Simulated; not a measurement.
# Cu2S2, PBE +U: a self-consistent calculation at fixed positions

Program: an electronic-structure code (development build), plane waves with its own PAW datasets. The cell is a known structure type with other elements put in, at an estimated volume. It was generated, and needn't be a real material.

## Input

Lengths are in Å, energies in eV and positions fractional. Keys for the starting density, mixing and convergence are left out.

```yaml
crystal:
  lattice:
    - [4.9383804, 2.4691902, 2.4691902]
    - [2.4691902, 4.9383804, 2.4691902]
    - [2.4691902, 2.4691902, 4.9383804]
  atoms:
    - { symbol: Cu, position: [0.0, 0.0, 0.0], spin: 1.0 }
    - { symbol: Cu, position: [0.5, 0.5, 0.5], spin: 1.0 }
    - { symbol: S, position: [0.25, 0.25, 0.25] }
    - { symbol: S, position: [0.75, 0.75, 0.75] }
kpoints:
  mp_grid: { grid: [6, 6, 6], shift: [0.5, 0.5, 0.5] }
magnetization:
  spin_polarized: true
scf:
  occupations: { method: fermi_dirac }
hamiltonian:
  pseudopotentials: { kind: paw }
  xc: pbe
  hubbard:
    projectors: all-electron-ortho-atomic
    sites: [{ species: Cu, l: d, u_eff: 5.75 }]
basis:
  ecutwfc: 420
```

## Result

- Free energy: -15053.0667 eV per cell, -3763.2667 eV per atom (its zero depends on the PAW datasets)
- Energy extrapolated to zero smearing: -15053.0271 eV per cell
- Valence electrons: 50
- k-points at the start of the run: 28
- Spin: collinear, with every site's spin moment under 0.01 μB

Electrons near each atom are the smooth valence density's integral over a sphere (radii in Å: Cu 1.40, S 1.32). The spheres may overlap, only waves up to 11 Å⁻¹ are summed, and the values aren't ionic charges.

| Atom | Electrons |
|---|---|
| Cu 1 | 18.48 |
| Cu 2 | 18.48 |
| S 3 | 5.34 |
| S 4 | 5.34 |

Long-wave Fourier components of the smooth valence density, as its integral over the cell times exp(-iG·r), in electrons:

| h k l | d, Å | Re | Im |
|---|---|---|---|
| 1 0 1 | 2.851 | 23.8 | 0.00 |
| 1 1 0 | 2.851 | 23.8 | 0.00 |
| 2 2 2 | 2.851 | 23.7 | 0.00 |
| 0 1 1 | 2.851 | 23.8 | 0.00 |
| 1 1 2 | 2.469 | 29.7 | 0.00 |
| 2 1 1 | 2.469 | 29.7 | 0.00 |
| 1 2 1 | 2.469 | 29.7 | 0.00 |
| 1 0 -1 | 1.746 | 21.0 | 0.00 |
| 3 2 3 | 1.746 | 21.0 | 0.00 |
| 0 1 -1 | 1.746 | 21.0 | 0.00 |
| 1 -1 0 | 1.746 | 21.0 | 0.00 |
| 2 3 3 | 1.746 | 21.0 | 0.00 |
| 3 3 2 | 1.746 | 21.0 | 0.00 |
| 0 0 2 | 1.489 | 17.2 | 0.00 |

This state isn't known to be the ground state.
